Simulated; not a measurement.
# Pt2Cu2, PBE: a self-consistent calculation at fixed positions

Program: an electronic-structure code (development build), plane waves with its own PAW datasets. The cell is a crystal's, with a point defect. It was generated, and needn't be a real material.

## Input

Lengths are in Å, energies in eV and positions fractional. Keys for the starting density, mixing and convergence are left out.

```yaml
crystal:
  lattice:
    - [3.783316, 3.888495, -0.034703]
    - [-3.865629, 3.898721, 0.062255]
    - [-0.084469, -0.02368, 3.767322]
  atoms:
    - { symbol: Pt, position: [0.00965, 0.990613, 0.920635] }
    - { symbol: Cu, position: [0.54907, 0.446898, 0.081762] }
    - { symbol: Pt, position: [0.462299, 0.958975, 0.38346] }
    - { symbol: Cu, position: [0.026034, 0.578892, 0.430319] }
kpoints:
  mp_grid: { grid: [4, 4, 5], shift: [0.0, 0.0, 0.0] }
magnetization:
  spin_polarized: false
scf:
  occupations: { method: fermi_dirac, width: 0.0205 }
  lower_state_search: "off"
hamiltonian:
  pseudopotentials: { kind: paw }
  xc: pbe
basis:
  ecutwfc: 420
```

## Result

- Free energy: -38289.7700 eV per cell, -9572.4425 eV per atom (its zero depends on the PAW datasets)
- Energy extrapolated to zero smearing: -38289.7668 eV per cell
- Valence electrons: 74
- k-points at the start of the run: 42
- Spin: not polarised

Electrons near each atom are the smooth valence density's integral over a sphere (radii in Å: Pt 1.40, Cu 1.40). The spheres may overlap, only waves up to 11 Å⁻¹ are summed, and the values aren't ionic charges.

| Atom | Electrons |
|---|---|
| Pt 1 | 16.45 |
| Cu 2 | 17.88 |
| Pt 3 | 16.46 |
| Cu 4 | 17.90 |

Long-wave Fourier components of the smooth valence density, as its integral over the cell times exp(-iG·r), in electrons:

| h k l | d, Å | Re | Im |
|---|---|---|---|
| 0 1 0 | 5.488 | -1.43 | 7.41 |
| 1 0 0 | 5.423 | 0.98 | -2.09 |
| 1 1 0 | 3.894 | 4.93 | 3.95 |
| 1 -1 0 | 3.822 | -2.39 | -16.1 |
| 0 0 1 | 3.766 | 1.22 | -17.0 |
| 0 1 1 | 3.139 | 3.60 | -1.62 |
| 1 0 -1 | 3.133 | -7.29 | -6.00 |
| 0 1 -1 | 3.072 | -0.78 | -22.5 |
| 1 0 1 | 3.055 | -7.86 | 20.5 |
| 0 2 0 | 2.744 | 36.8 | 2.96 |
| 1 -1 -1 | 2.731 | 42.8 | -15.7 |
| 2 0 0 | 2.711 | 42.8 | -9.17 |
| 1 1 -1 | 2.711 | 36.2 | -12.2 |
| 1 1 1 | 2.703 | 37.5 | 4.25 |

This state isn't known to be the ground state.
